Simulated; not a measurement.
# GeClP2O8, r2SCAN: a self-consistent calculation at fixed positions

Program: an electronic-structure code (development build), plane waves with its own PAW datasets. The cell is a known structure type with other elements put in, at an estimated volume. It was generated, and needn't be a real material.

## Input

Lengths are in Å, energies in eV and positions fractional. Keys for the starting density, mixing and convergence are left out.

```yaml
crystal:
  lattice:
    - [3.920321, 2.5269, 0.0]
    - [3.920321, -2.5269, 0.0]
    - [0.519458, 0.0, -7.311192]
  atoms:
    - { symbol: Ge, position: [0.0, 0.0, 0.0] }
    - { symbol: Cl, position: [0.0, 0.0, 0.5] }
    - { symbol: P, position: [0.3665, 0.3665, 0.794] }
    - { symbol: P, position: [0.6335, 0.6335, 0.206] }
    - { symbol: O, position: [0.232, 0.232, 0.9533] }
    - { symbol: O, position: [0.768, 0.768, 0.0467] }
    - { symbol: O, position: [0.3095, 0.3095, 0.6023] }
    - { symbol: O, position: [0.6905, 0.6905, 0.3977] }
    - { symbol: O, position: [0.7283, 0.2341, 0.8132] }
    - { symbol: O, position: [0.7659, 0.2717, 0.1868] }
    - { symbol: O, position: [0.2717, 0.7659, 0.1868] }
    - { symbol: O, position: [0.2341, 0.7283, 0.8132] }
kpoints:
  mp_grid: { grid: [4, 4, 3], shift: [0.5, 0.5, 0.5] }
magnetization:
  spin_polarized: false
scf:
  occupations: { method: gaussian, width: 0.0469 }
  lower_state_search: "off"
hamiltonian:
  pseudopotentials: { kind: paw }
  xc: r2scan
total_charge: 2
basis:
  ecutwfc: 500
```

## Result

- Free energy: -11456.1182 eV per cell, -954.6765 eV per atom (its zero depends on the PAW datasets)
- Energy extrapolated to zero smearing: -11456.1101 eV per cell
- Valence electrons: 77
- k-points at the start of the run: 16
- Spin: not polarised

Electrons near each atom are the smooth valence density's integral over a sphere (radii in Å: Ge 1.40, Cl 1.28, P 1.39, O 0.95). The spheres may overlap, only waves up to 11 Å⁻¹ are summed, and the values aren't ionic charges.

| Atom | Electrons |
|---|---|
| Ge 1 | 14.44 |
| Cl 2 | 5.45 |
| P 3 | 9.69 |
| P 4 | 9.69 |
| O 5 | 5.93 |
| O 6 | 5.93 |
| O 7 | 5.64 |
| O 8 | 5.64 |
| O 9 | 5.81 |
| O 10 | 5.81 |
| O 11 | 5.81 |
| O 12 | 5.81 |

Long-wave Fourier components of the smooth valence density, as its integral over the cell times exp(-iG·r), in electrons:

| h k l | d, Å | Re | Im |
|---|---|---|---|
| 0 0 1 | 7.311 | 19.4 | 0.00 |
| 0 1 0 | 4.245 | 9.10 | 0.00 |
| 1 0 0 | 4.245 | 9.10 | 0.00 |
| 1 1 0 | 3.910 | 16.6 | 0.00 |
| 0 1 1 | 3.734 | 20.7 | 0.00 |
| 1 0 1 | 3.734 | 20.7 | 0.00 |
| 0 0 2 | 3.656 | 8.05 | 0.00 |
| 0 1 -1 | 3.611 | -1.82 | 0.00 |
| 1 0 -1 | 3.611 | -1.82 | 0.00 |
| 1 1 1 | 3.555 | -1.34 | 0.00 |
| 1 1 -1 | 3.351 | 20.4 | 0.00 |
| 0 1 2 | 2.824 | 12.0 | 0.00 |
| 1 0 2 | 2.824 | 12.0 | 0.00 |
| 1 1 2 | 2.770 | -5.50 | 0.00 |

This state isn't known to be the ground state.
